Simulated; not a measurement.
# In2Sb4S8Br2, LDA: a self-consistent calculation at fixed positions

Program: an electronic-structure code (development build), plane waves with its own PAW datasets. The cell is strained, with displaced atoms. It was generated, and needn't be a real material.

## Input

Lengths are in Å, energies in eV and positions fractional. Keys for the starting density, mixing and convergence are left out.

```yaml
crystal:
  lattice:
    - [0.012885, 3.846731, 0.023308]
    - [9.86823, -1.88975, 0.005548]
    - [-4.329901, 1.847272, -10.162202]
  atoms:
    - { symbol: In, position: [0.316386, 0.096297, 0.432563] }
    - { symbol: In, position: [0.713058, 0.888691, 0.555006] }
    - { symbol: Sb, position: [0.08849, 0.350312, 0.227533] }
    - { symbol: Sb, position: [0.036026, 0.700645, 0.781917] }
    - { symbol: Sb, position: [0.750343, 0.315726, 0.91038] }
    - { symbol: Sb, position: [0.226653, 0.692246, 0.095082] }
    - { symbol: S, position: [0.180722, 0.063859, 0.638843] }
    - { symbol: S, position: [0.778297, 0.900849, 0.340166] }
    - { symbol: S, position: [0.38311, 0.521546, 0.886278] }
    - { symbol: S, position: [0.639598, 0.469102, 0.151382] }
    - { symbol: S, position: [0.062056, 0.191713, 0.96191] }
    - { symbol: S, position: [0.824857, 0.810223, 0.993015] }
    - { symbol: S, position: [0.475664, 0.130584, 0.178962] }
    - { symbol: S, position: [0.562332, 0.889384, 0.804485] }
    - { symbol: Br, position: [0.901071, 0.297454, 0.530338] }
    - { symbol: Br, position: [0.140211, 0.685238, 0.47913] }
kpoints:
  mp_grid: { grid: [5, 2, 2], shift: [0.0, 0.5, 0.5] }
magnetization:
  spin_polarized: false
scf:
  occupations: { method: fermi_dirac }
  lower_state_search: "off"
hamiltonian:
  pseudopotentials: { kind: paw }
  xc: lda
basis:
  ecutwfc: 420
```

## Result

- Free energy: -48604.6285 eV per cell, -3037.7893 eV per atom (its zero depends on the PAW datasets)
- Energy extrapolated to zero smearing: -48604.6228 eV per cell
- Valence electrons: 148
- k-points at the start of the run: 10
- Spin: not polarised

Electrons near each atom are the smooth valence density's integral over a sphere (radii in Å: In 1.40, Sb 1.40, S 1.32, Br 1.40). The spheres may overlap, only waves up to 11 Å⁻¹ are summed, and the values aren't ionic charges.

| Atom | Electrons |
|---|---|
| In 1 | 11.50 |
| In 2 | 11.67 |
| Sb 3 | 12.97 |
| Sb 4 | 13.15 |
| Sb 5 | 13.24 |
| Sb 6 | 13.00 |
| S 7 | 5.43 |
| S 8 | 5.32 |
| S 9 | 5.35 |
| S 10 | 5.39 |
| S 11 | 5.47 |
| S 12 | 5.40 |
| S 13 | 5.08 |
| S 14 | 5.20 |
| Br 15 | 6.09 |
| Br 16 | 6.11 |

Long-wave Fourier components of the smooth valence density, as its integral over the cell times exp(-iG·r), in electrons:

| h k l | d, Å | Re | Im |
|---|---|---|---|
| 0 0 1 | 10.166 | 9.12 | -0.60 |
| 0 1 0 | 9.077 | 2.54 | 3.06 |
| 0 1 -1 | 8.677 | -13.5 | -5.42 |
| 0 1 1 | 5.741 | -41.8 | 3.53 |
| 0 1 -2 | 5.441 | 1.64 | -1.90 |
| 0 0 2 | 5.083 | 10.2 | 3.26 |
| 0 2 -1 | 4.929 | -18.4 | 6.31 |
| 0 2 0 | 4.539 | -24.5 | 6.12 |
| 0 2 -2 | 4.339 | -2.48 | -2.95 |
| 0 1 2 | 3.837 | 20.7 | 0.28 |
| 1 0 0 | 3.765 | 16.0 | -4.65 |
| 1 -1 1 | 3.746 | -2.80 | -2.63 |
| 0 1 -3 | 3.685 | -20.8 | 3.09 |
| 1 -1 0 | 3.654 | -15.2 | 2.06 |

This state isn't known to be the ground state.
